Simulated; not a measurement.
# H2BaGa2, CAM-B3LYP: a self-consistent calculation at fixed positions

Program: an electronic-structure code (development build), plane waves with its own PAW datasets. The cell is strained, with displaced atoms. It was generated, and needn't be a real material.

## Input

Lengths are in Å, energies in eV and positions fractional. Keys for the starting density, mixing and convergence are left out.

```yaml
crystal:
  lattice:
    - [2.182456, 3.873331, -0.019377]
    - [-2.198325, 3.882493, -0.044131]
    - [0.026779, -0.039666, 4.786289]
  atoms:
    - { symbol: H, position: [0.334747, 0.324814, 0.170417] }
    - { symbol: H, position: [0.705639, 0.614579, 0.87165] }
    - { symbol: Ba, position: [0.003278, 0.992477, 0.01016] }
    - { symbol: Ga, position: [0.365978, 0.315795, 0.487655] }
    - { symbol: Ga, position: [0.646041, 0.65636, 0.504075] }
kpoints:
  mp_grid: { grid: [3, 3, 3], shift: [0, 0, 0] }
magnetization:
  spin_polarized: false
scf:
  occupations: { method: fermi_dirac }
hamiltonian:
  pseudopotentials: { kind: paw }
  xc: cam_b3lyp
basis:
  ecutwfc: 420
```

## Result

The hybrid ran on the mesh above. Its free energy and density were then corrected to a 5×5×4 mesh, by adding the change that a BLYP run showed between the two meshes.

- Free energy: -13595.1203 eV per cell, -2719.0241 eV per atom (its zero depends on the PAW datasets)
- Valence electrons: 38
- k-points at the start of the run: 14
- Spin: not polarised

Electrons near each atom are the smooth valence density's integral over a sphere (radii in Å: H 0.66, Ba 1.40, Ga 1.40). The spheres may overlap, only waves up to 11 Å⁻¹ are summed, and the values aren't ionic charges.

| Atom | Electrons |
|---|---|
| H 1 | 0.75 |
| H 2 | 0.69 |
| Ba 3 | 7.37 |
| Ga 4 | 12.45 |
| Ga 5 | 12.25 |

Long-wave Fourier components of the smooth valence density, as its integral over the cell times exp(-iG·r), in electrons:

| h k l | d, Å | Re | Im |
|---|---|---|---|
| 0 0 1 | 4.786 | -14.9 | -1.10 |
| 1 1 0 | 3.877 | -3.51 | -0.30 |
| 0 1 0 | 3.821 | -5.95 | -0.84 |
| 1 0 0 | 3.808 | -8.75 | 0.48 |
| 1 1 -1 | 3.037 | 7.90 | 0.14 |
| 0 1 -1 | 3.012 | 13.5 | 1.12 |
| 1 1 1 | 2.989 | 11.7 | 0.40 |
| 1 0 1 | 2.982 | 12.8 | -0.04 |
| 1 0 -1 | 2.977 | 16.3 | -0.60 |
| 0 1 1 | 2.960 | 9.64 | 0.78 |
| 0 0 2 | 2.393 | 17.5 | 0.68 |
| 1 2 0 | 2.230 | 17.3 | 2.43 |
| 2 1 0 | 2.222 | 16.8 | 0.09 |
| 1 -1 0 | 2.190 | 16.8 | -2.26 |

This state isn't known to be the ground state.
